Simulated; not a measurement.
# Ce4Se3O4, PBE: a self-consistent calculation at fixed positions

Program: an electronic-structure code (development build), plane waves with its own PAW datasets. The cell is strained, with displaced atoms. It was generated, and needn't be a real material.

## Input

Lengths are in Å, energies in eV and positions fractional. Keys for the starting density, mixing and convergence are left out.

```yaml
crystal:
  lattice:
    - [-8.582762, 0.082124, -0.07194]
    - [0.039049, -3.994008, 0.02501]
    - [0.035266, 1.956945, 6.454193]
  atoms:
    - { symbol: Ce, position: [0.005178, 0.017461, 0.006296] }
    - { symbol: Ce, position: [0.483001, 0.023652, 0.025672] }
    - { symbol: Ce, position: [0.745019, 0.670978, 0.387506] }
    - { symbol: Ce, position: [0.238612, 0.715568, 0.361383] }
    - { symbol: Se, position: [0.642069, 0.380762, 0.724136] }
    - { symbol: Se, position: [0.338871, 0.335115, 0.727467] }
    - { symbol: Se, position: [0.992498, 0.292106, 0.62114] }
    - { symbol: O, position: [0.783061, 0.04061, 0.188314] }
    - { symbol: O, position: [0.239829, 0.121749, 0.190535] }
    - { symbol: O, position: [0.030065, 0.599357, 0.197687] }
    - { symbol: O, position: [0.500633, 0.627468, 0.227716] }
kpoints:
  mp_grid: { grid: [2, 5, 3], shift: [0.0, 0.5, 0.5] }
magnetization:
  spin_polarized: true
scf:
  occupations: { method: gaussian, width: 0.0989 }
hamiltonian:
  pseudopotentials: { kind: paw }
  xc: pbe
basis:
  ecutwfc: 420
```

## Result

- Free energy: -44998.2504 eV per cell, -4090.7500 eV per atom (its zero depends on the PAW datasets)
- Energy extrapolated to zero smearing: -44998.1950 eV per cell
- Valence electrons: 120
- k-points at the start of the run: 16
- Spin: collinear
- Total spin moment of the cell: about 3.1 μB

Electrons near each atom are the smooth valence density's integral over a sphere (radii in Å: Ce 1.40, Se 1.40, O 0.95). The spheres may overlap, only waves up to 11 Å⁻¹ are summed, and the values aren't ionic charges. The spin moments are the program's own, from other spheres that don't overlap.

| Atom | Electrons | Spin moment, μB |
|---|---|---|
| Ce 1 | 9.39 | 0.71 |
| Ce 2 | 9.37 | 0.79 |
| Ce 3 | 9.33 | 0.76 |
| Ce 4 | 9.56 | 0.57 |
| Se 5 | 15.06 | -0.05 |
| Se 6 | 15.06 | -0.05 |
| Se 7 | 15.01 | -0.03 |
| O 8 | 5.66 | -0.02 |
| O 9 | 5.74 | -0.02 |
| O 10 | 5.74 | -0.02 |
| O 11 | 5.68 | -0.02 |

Long-wave Fourier components of the smooth valence density, as its integral over the cell times exp(-iG·r), in electrons:

| h k l | d, Å | Re | Im |
|---|---|---|---|
| 1 0 0 | 8.581 | -0.42 | -2.95 |
| 0 0 1 | 6.466 | -2.69 | 2.11 |
| 1 0 -1 | 5.206 | -4.52 | 3.66 |
| 1 0 1 | 5.123 | -7.83 | -9.63 |
| 2 0 0 | 4.290 | 4.54 | -0.75 |
| 0 1 0 | 3.829 | -9.53 | -19.2 |
| 0 1 -1 | 3.802 | -15.7 | 17.8 |
| 2 0 -1 | 3.603 | 12.3 | -6.11 |
| 2 0 1 | 3.548 | 9.80 | 8.30 |
| 1 -1 0 | 3.527 | 9.47 | -0.50 |
| 1 -1 1 | 3.494 | 7.34 | 2.42 |
| 1 1 0 | 3.466 | 3.27 | -3.98 |
| 1 1 -1 | 3.459 | 0.86 | 3.93 |
| 0 0 2 | 3.233 | -26.4 | -20.8 |

This state isn't known to be the ground state. An open f shell has many self-consistent states, and a run often ends in a higher one.
